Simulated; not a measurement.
# C2Sb4, PBE: a self-consistent calculation at fixed positions

Program: an electronic-structure code (development build), plane waves with its own PAW datasets. The cell is a known structure type with other elements put in, at an estimated volume. It was generated, and needn't be a real material.

## Input

Lengths are in Å, energies in eV and positions fractional. Keys for the starting density, mixing and convergence are left out.

```yaml
crystal:
  lattice:
    - [3.392843, 0.0, 0.0]
    - [0.0, 5.875853, 0.0]
    - [0.0, 0.0, 5.421419]
  atoms:
    - { symbol: C, position: [0.0, 0.0, 0.0] }
    - { symbol: C, position: [0.5, 0.5, 0.5] }
    - { symbol: Sb, position: [0.0, 0.351, 0.242] }
    - { symbol: Sb, position: [0.5, 0.149, 0.742] }
    - { symbol: Sb, position: [0.0, 0.649, 0.758] }
    - { symbol: Sb, position: [0.5, 0.851, 0.258] }
kpoints:
  mp_grid: { grid: [5, 3, 4], shift: [0.0, 0.0, 0.0] }
magnetization:
  spin_polarized: false
scf:
  occupations: { method: fermi_dirac }
  lower_state_search: "off"
hamiltonian:
  pseudopotentials: { kind: paw }
  xc: pbe
basis:
  ecutwfc: 420
```

## Result

- Free energy: -26431.8315 eV per cell, -4405.3053 eV per atom (its zero depends on the PAW datasets)
- Energy extrapolated to zero smearing: -26431.7906 eV per cell
- Valence electrons: 68
- k-points at the start of the run: 18
- Spin: not polarised

Electrons near each atom are the smooth valence density's integral over a sphere (radii in Å: C 1.06, Sb 1.40). The spheres may overlap, only waves up to 11 Å⁻¹ are summed, and the values aren't ionic charges.

| Atom | Electrons |
|---|---|
| C 1 | 3.64 |
| C 2 | 3.64 |
| Sb 3 | 13.10 |
| Sb 4 | 13.10 |
| Sb 5 | 13.10 |
| Sb 6 | 13.10 |

Long-wave Fourier components of the smooth valence density, as its integral over the cell times exp(-iG·r), in electrons:

| h k l | d, Å | Re | Im |
|---|---|---|---|
| 0 1 1 | 3.985 | 4.55 | 0.00 |
| 0 1 -1 | 3.985 | 4.55 | 0.00 |
| 1 1 0 | 2.938 | -16.0 | 0.00 |
| 1 -1 0 | 2.938 | -16.0 | 0.00 |
| 0 2 0 | 2.938 | -5.65 | 0.00 |
| 1 0 1 | 2.876 | 6.24 | 0.00 |
| 1 0 -1 | 2.876 | 6.24 | 0.00 |
| 0 0 2 | 2.711 | -27.9 | 0.00 |
| 1 1 1 | 2.583 | -24.9 | 0.00 |
| 1 1 -1 | 2.583 | 24.9 | 0.00 |
| 1 -1 1 | 2.583 | 24.9 | 0.00 |
| 1 -1 -1 | 2.583 | -24.9 | 0.00 |
| 0 2 1 | 2.583 | 29.5 | 0.00 |
| 0 2 -1 | 2.583 | -29.5 | 0.00 |

This state isn't known to be the ground state.
